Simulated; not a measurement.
# Si2S2Hf2, a composed functional: a self-consistent calculation at fixed positions

Program: an electronic-structure code (development build), plane waves with its own PAW datasets. The cell is disordered. It was generated, and needn't be a real material.

## Input

Lengths are in Å, energies in eV and positions fractional. Keys for the starting density, mixing and convergence are left out.

```yaml
crystal:
  lattice:
    - [4.787927, 1.098511, 0.90186]
    - [0.41309, 4.319655, -0.002255]
    - [0.435412, -0.094271, 5.591945]
  atoms:
    - { symbol: Si, position: [0.874553, 0.473972, 0.52547] }
    - { symbol: Si, position: [0.225437, 0.198585, 0.123146] }
    - { symbol: S, position: [0.485472, 0.297318, 0.744016] }
    - { symbol: S, position: [0.430317, 0.621847, 0.170679] }
    - { symbol: Hf, position: [0.734021, 0.014502, 0.271092] }
    - { symbol: Hf, position: [0.129272, 0.908052, 0.716305] }
kpoints:
  mp_grid: { grid: [4, 5, 4], shift: [0.5, 0.5, 0.5] }
magnetization:
  spin_polarized: false
scf:
  occupations: { method: methfessel_paxton, width: 0.015 }
  lower_state_search: "off"
hamiltonian:
  pseudopotentials: { kind: paw }
  xc: { exchange: rpbe, correlation: lyp }
basis:
  ecutwfc: 420
```

## Result

- Free energy: -34536.0882 eV per cell, -5756.0147 eV per atom (its zero depends on the PAW datasets)
- Energy extrapolated to zero smearing: -34536.0882 eV per cell
- Valence electrons: 72
- k-points at the start of the run: 40
- Spin: not polarised

Electrons near each atom are the smooth valence density's integral over a sphere (radii in Å: Si 1.40, S 1.32, Hf 1.40). The spheres may overlap, only waves up to 11 Å⁻¹ are summed, and the values aren't ionic charges.

| Atom | Electrons |
|---|---|
| Si 1 | 3.51 |
| Si 2 | 3.63 |
| S 3 | 5.55 |
| S 4 | 5.46 |
| Hf 5 | 23.98 |
| Hf 6 | 23.84 |

Long-wave Fourier components of the smooth valence density, as the integral over the cell of the density times exp(-iG·r), in electrons:

| h k l | d, Å | Re | Im |
|---|---|---|---|
| 0 0 1 | 5.406 | -6.41 | -1.26 |
| 1 0 0 | 4.576 | 6.66 | 3.03 |
| 0 1 0 | 4.107 | 32.3 | 6.02 |
| 1 0 1 | 4.069 | 26.5 | 11.9 |
| 1 1 0 | 3.709 | 20.3 | 15.0 |
| 0 1 -1 | 3.431 | 2.68 | 1.19 |
| 1 1 1 | 3.263 | 15.8 | 14.8 |
| 0 1 1 | 3.130 | -12.4 | -3.95 |
| 1 0 -1 | 3.107 | -32.5 | -15.1 |
| 1 1 -1 | 2.888 | -19.5 | -16.6 |
| 0 0 2 | 2.703 | -32.7 | -5.33 |
| 1 -1 0 | 2.659 | 1.57 | -0.52 |
| 1 0 2 | 2.659 | -15.0 | -6.98 |
| 1 -1 1 | 2.622 | 35.2 | 7.77 |

This state isn't known to be the ground state.
